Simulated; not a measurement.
# TiGaCo2, a composed functional: a self-consistent calculation at fixed positions

Program: an electronic-structure code (development build), plane waves with its own PAW datasets. The cell matches entry 1525031 of the Crystallography Open Database, at 1.002 times its volume per atom.

## Input

Lengths are in Å, energies in eV and positions fractional. Keys for the starting density, mixing and convergence are left out.

```yaml
crystal:
  lattice:
    - [0.0, 2.92636127, 2.92636127]
    - [2.92636127, 0.0, 2.92636127]
    - [2.92636127, 2.92636127, 0.0]
  atoms:
    - { symbol: Ti, position: [0.5, 0.5, 0.5], spin: 1.0 }
    - { symbol: Ga, position: [0.0, 0.0, 0.0], spin: 0.0 }
    - { symbol: Co, position: [0.25, 0.25, 0.25], spin: -3.0 }
    - { symbol: Co, position: [0.75, 0.75, 0.75], spin: 3.0 }
kpoints:
  mp_grid: { grid: [3, 3, 3], shift: [0, 0, 0] }
magnetization:
  spin_polarized: true
scf:
  occupations: { method: fermi_dirac }
hamiltonian:
  pseudopotentials: { kind: paw }
  xc: { preset: r2scan0, exx: 0.051 }
basis:
  ecutwfc: 500
```

## Result

The hybrid ran on the mesh above. Its free energy and density were then corrected to a 5×5×5 mesh, by adding the change that an r2SCAN run showed between the two meshes.

- Free energy: -16557.8423 eV per cell, -4139.4606 eV per atom (its zero depends on the PAW datasets)
- Valence electrons: 59
- k-points at the start of the run: 4
- Spin: collinear
- Total spin moment of the cell: about -1.1 μB

Electrons near each atom are the smooth valence density's integral over a sphere (radii in Å: Ti 1.40, Ga 1.40, Co 1.39). The spheres may overlap, only waves up to 11 Å⁻¹ are summed, and the values aren't ionic charges. The spin moments are the program's own, from other spheres that don't overlap.

| Atom | Electrons | Spin moment, μB |
|---|---|---|
| Ti 1 | 11.33 | 0.52 |
| Ga 2 | 12.64 | 0.03 |
| Co 3 | 17.07 | -1.01 |
| Co 4 | 17.07 | -1.01 |

Long-wave Fourier components of the smooth valence density, as its integral over the cell times exp(-iG·r), in electrons:

| h k l | d, Å | Re | Im |
|---|---|---|---|
| 0 0 1 | 3.379 | 1.75 | 0.00 |
| 0 1 0 | 3.379 | 1.75 | 0.00 |
| 1 0 0 | 3.379 | 1.75 | 0.00 |
| 1 1 1 | 3.379 | 1.75 | 0.00 |
| 0 1 1 | 2.926 | -8.86 | 0.00 |
| 1 0 1 | 2.926 | -8.86 | 0.00 |
| 1 1 0 | 2.926 | -8.86 | 0.00 |
| 0 1 -1 | 2.069 | 31.7 | 0.00 |
| 1 0 -1 | 2.069 | 31.7 | 0.00 |
| 1 1 2 | 2.069 | 31.7 | 0.00 |
| 1 2 1 | 2.069 | 31.7 | 0.00 |
| 1 -1 0 | 2.069 | 31.7 | 0.00 |
| 2 1 1 | 2.069 | 31.7 | 0.00 |
| 0 1 2 | 1.765 | 2.26 | 0.00 |

This state isn't known to be the ground state.
